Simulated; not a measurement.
# SmPd2Ga2, r2SCAN: a self-consistent calculation at fixed positions

Program: an electronic-structure code (development build), plane waves with its own PAW datasets. The cell is strained, with displaced atoms. It was generated, and needn't be a real material.

## Input

Lengths are in Å, energies in eV and positions fractional. Keys for the starting density, mixing and convergence are left out.

```yaml
crystal:
  lattice:
    - [0.002316, 4.280369, 0.032879]
    - [4.273148, 0.002316, 0.028604]
    - [2.102413, 2.100744, -5.2529]
  atoms:
    - { symbol: Sm, position: [0.889254, 0.9612, 0.058323], spin: 5.0 }
    - { symbol: Pd, position: [0.767074, 0.170143, 0.478313], spin: 1.0 }
    - { symbol: Pd, position: [0.239526, 0.706056, 0.499869], spin: 1.0 }
    - { symbol: Ga, position: [0.447758, 0.338475, 0.240536] }
    - { symbol: Ga, position: [0.667769, 0.612569, 0.759005] }
kpoints:
  mp_grid: { grid: [5, 5, 4], shift: [0.5, 0.5, 0.0] }
magnetization:
  spin_polarized: true
scf:
  occupations: { method: fermi_dirac }
hamiltonian:
  pseudopotentials: { kind: paw }
  xc: r2scan
basis:
  ecutwfc: 500
```

## Result

- Free energy: -29812.5590 eV per cell, -5962.5118 eV per atom (its zero depends on the PAW datasets)
- Energy extrapolated to zero smearing: -29812.4810 eV per cell
- Valence electrons: 78
- k-points at the start of the run: 51
- Spin: collinear
- Total spin moment of the cell: about 6.0 μB

Electrons near each atom are the smooth valence density's integral over a sphere (radii in Å: Sm 1.40, Pd 1.40, Ga 1.40). The spheres may overlap, only waves up to 11 Å⁻¹ are summed, and the values aren't ionic charges. The spin moments are the program's own, from other spheres that don't overlap.

| Atom | Electrons | Spin moment, μB |
|---|---|---|
| Sm 1 | 13.80 | 5.50 |
| Pd 2 | 17.50 | 0.02 |
| Pd 3 | 17.44 | 0.01 |
| Ga 4 | 12.54 | 0.01 |
| Ga 5 | 12.36 | 0.01 |

Long-wave Fourier components of the smooth valence density, as its integral over the cell times exp(-iG·r), in electrons:

| h k l | d, Å | Re | Im |
|---|---|---|---|
| 0 0 1 | 5.283 | -17.8 | -6.70 |
| 1 0 0 | 3.988 | -4.22 | 12.7 |
| 0 1 0 | 3.980 | 0.11 | 1.72 |
| 1 0 1 | 3.946 | -3.44 | 8.53 |
| 0 1 1 | 3.943 | -10.0 | -6.10 |
| 1 1 1 | 3.025 | 4.02 | -9.00 |
| 1 -1 0 | 3.022 | 2.36 | 4.06 |
| 1 0 -1 | 2.740 | 10.0 | 3.64 |
| 0 1 -1 | 2.736 | 17.8 | 6.09 |
| 0 1 2 | 2.700 | 20.8 | 0.46 |
| 1 0 2 | 2.699 | 17.8 | -4.54 |
| 1 1 0 | 2.649 | 24.3 | 13.7 |
| 0 0 2 | 2.641 | 9.30 | -2.35 |
| 1 -1 -1 | 2.625 | 26.2 | -5.59 |

This state isn't known to be the ground state. An open f shell has many self-consistent states, and a run often ends in a higher one.
